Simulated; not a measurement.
# LuAg2, PBE: a self-consistent calculation at fixed positions

Program: an electronic-structure code (development build), plane waves with its own PAW datasets. The cell is a known structure type with other elements put in, then strained and with its atoms displaced. It was generated, and needn't be a real material.

## Input

Lengths are in Å, energies in eV and positions fractional. Keys for the starting density, mixing and convergence are left out.

```yaml
crystal:
  lattice:
    - [0.010548, 2.930923, 3.023366]
    - [3.021895, -0.091071, 3.124985]
    - [3.072619, 3.083266, -0.141796]
  atoms:
    - { symbol: Lu, position: [0.033464, 0.010239, 0.989247] }
    - { symbol: Ag, position: [0.248585, 0.312547, 0.21345] }
    - { symbol: Ag, position: [0.802608, 0.754787, 0.694176] }
kpoints:
  mp_grid: { grid: [5, 5, 5], shift: [0.0, 0.5, 0.0] }
magnetization:
  spin_polarized: false
scf:
  occupations: { method: fermi_dirac, width: 0.0263 }
  lower_state_search: "off"
hamiltonian:
  pseudopotentials: { kind: paw }
  xc: pbe
basis:
  ecutwfc: 420
```

## Result

- Free energy: -29911.6818 eV per cell, -9970.5606 eV per atom (its zero depends on the PAW datasets)
- Energy extrapolated to zero smearing: -29911.6805 eV per cell
- Valence electrons: 63
- k-points at the start of the run: 63
- Spin: not polarised

Electrons near each atom are the smooth valence density's integral over a sphere (radii in Å: Lu 1.40, Ag 1.40). The spheres may overlap, only waves up to 11 Å⁻¹ are summed, and the values aren't ionic charges.

| Atom | Electrons |
|---|---|
| Lu 1 | 23.30 |
| Ag 2 | 18.39 |
| Ag 3 | 18.37 |

Long-wave Fourier components of the smooth valence density, as its integral over the cell times exp(-iG·r), in electrons:

| h k l | d, Å | Re | Im |
|---|---|---|---|
| 0 0 1 | 3.686 | 17.4 | 0.80 |
| 0 1 0 | 3.605 | 13.8 | -0.14 |
| 1 1 1 | 3.470 | 20.1 | -3.97 |
| 1 0 0 | 3.452 | 22.7 | -4.60 |
| 1 1 0 | 3.138 | -7.23 | 4.69 |
| 1 0 1 | 3.045 | -7.89 | -5.75 |
| 0 1 1 | 3.041 | -7.27 | -1.88 |
| 0 1 -1 | 2.276 | 31.0 | -11.2 |
| 1 0 -1 | 2.197 | 29.7 | -11.7 |
| 1 1 2 | 2.173 | 31.5 | 1.89 |
| 1 2 1 | 2.171 | 30.2 | -8.82 |
| 1 -1 0 | 2.131 | 30.2 | -1.08 |
| 2 1 1 | 2.104 | 29.3 | -9.63 |
| 1 1 -1 | 1.934 | 12.0 | -4.52 |

This state isn't known to be the ground state.
